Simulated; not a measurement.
# Hg2Nd2Cs2Se6, r2SCAN: a self-consistent calculation at fixed positions

Program: an electronic-structure code (development build), plane waves with its own PAW datasets. The cell matches entry 4313799 of the Crystallography Open Database, at 0.979 times its volume per atom.

## Input

Lengths are in Å, energies in eV and positions fractional. Keys for the starting density, mixing and convergence are left out.

```yaml
crystal:
  lattice:
    - [4.289505, 0.0, 0.0]
    - [2.144752, -7.832501, 0.0]
    - [0.0, 0.0, -11.118536]
  atoms:
    - { symbol: Hg, position: [0.45548, 0.08904, 0.75] }
    - { symbol: Hg, position: [0.54452, 0.91096, 0.25] }
    - { symbol: Nd, position: [0.0, 0.0, 0.0] }
    - { symbol: Nd, position: [0.0, 0.0, 0.5] }
    - { symbol: Cs, position: [0.7432, 0.5136, 0.75] }
    - { symbol: Cs, position: [0.2568, 0.4864, 0.25] }
    - { symbol: Se, position: [0.37569, 0.24862, 0.95219] }
    - { symbol: Se, position: [0.62431, 0.75138, 0.45219] }
    - { symbol: Se, position: [0.62431, 0.75138, 0.04781] }
    - { symbol: Se, position: [0.37569, 0.24862, 0.54781] }
    - { symbol: Se, position: [0.06176, 0.87648, 0.75] }
    - { symbol: Se, position: [0.93824, 0.12352, 0.25] }
kpoints:
  mp_grid: { grid: [4, 3, 2], shift: [0.5, 0.5, 0.0] }
magnetization:
  spin_polarized: false
scf:
  occupations: { method: methfessel_paxton, width: 0.0747 }
hamiltonian:
  pseudopotentials: { kind: paw }
  xc: r2scan
total_charge: 1
basis:
  ecutwfc: 500
```

## Result

- Free energy: -86606.3373 eV per cell, -7217.1948 eV per atom (its zero depends on the PAW datasets)
- Energy extrapolated to zero smearing: -86606.3387 eV per cell
- Valence electrons: 181
- k-points at the start of the run: 12 (the crystal's symmetry wasn't imposed)
- Spin: not polarised

Electrons near each atom are the smooth valence density's integral over a sphere (radii in Å: Hg 1.40, Nd 1.40, Cs 1.40, Se 1.40). The spheres may overlap, only waves up to 11 Å⁻¹ are summed, and the values aren't ionic charges.

| Atom | Electrons |
|---|---|
| Hg 1 | 18.69 |
| Hg 2 | 18.69 |
| Nd 3 | 11.41 |
| Nd 4 | 11.41 |
| Cs 5 | 6.70 |
| Cs 6 | 6.70 |
| Se 7 | 15.05 |
| Se 8 | 15.05 |
| Se 9 | 15.05 |
| Se 10 | 15.05 |
| Se 11 | 15.07 |
| Se 12 | 15.07 |

Long-wave Fourier components of the smooth valence density, as its integral over the cell times exp(-iG·r), in electrons:

| h k l | d, Å | Re | Im |
|---|---|---|---|
| 0 1 0 | 7.832 | 62.7 | 0.00 |
| 0 1 1 | 6.403 | 14.6 | 0.00 |
| 0 1 -1 | 6.403 | -14.6 | 0.00 |
| 0 0 2 | 5.559 | -6.80 | 0.00 |
| 0 1 2 | 4.533 | -16.1 | 0.00 |
| 0 1 -2 | 4.533 | -16.1 | 0.00 |
| 1 0 0 | 4.137 | -24.9 | 0.00 |
| 1 1 0 | 4.137 | -24.9 | 0.00 |
| 0 2 0 | 3.916 | -11.0 | 0.00 |
| 1 0 1 | 3.877 | 19.2 | 0.00 |
| 1 0 -1 | 3.877 | -19.2 | 0.00 |
| 1 1 1 | 3.877 | -19.2 | 0.00 |
| 1 1 -1 | 3.877 | 19.2 | 0.00 |
| 0 2 1 | 3.694 | 3.02 | 0.00 |

This state isn't known to be the ground state.
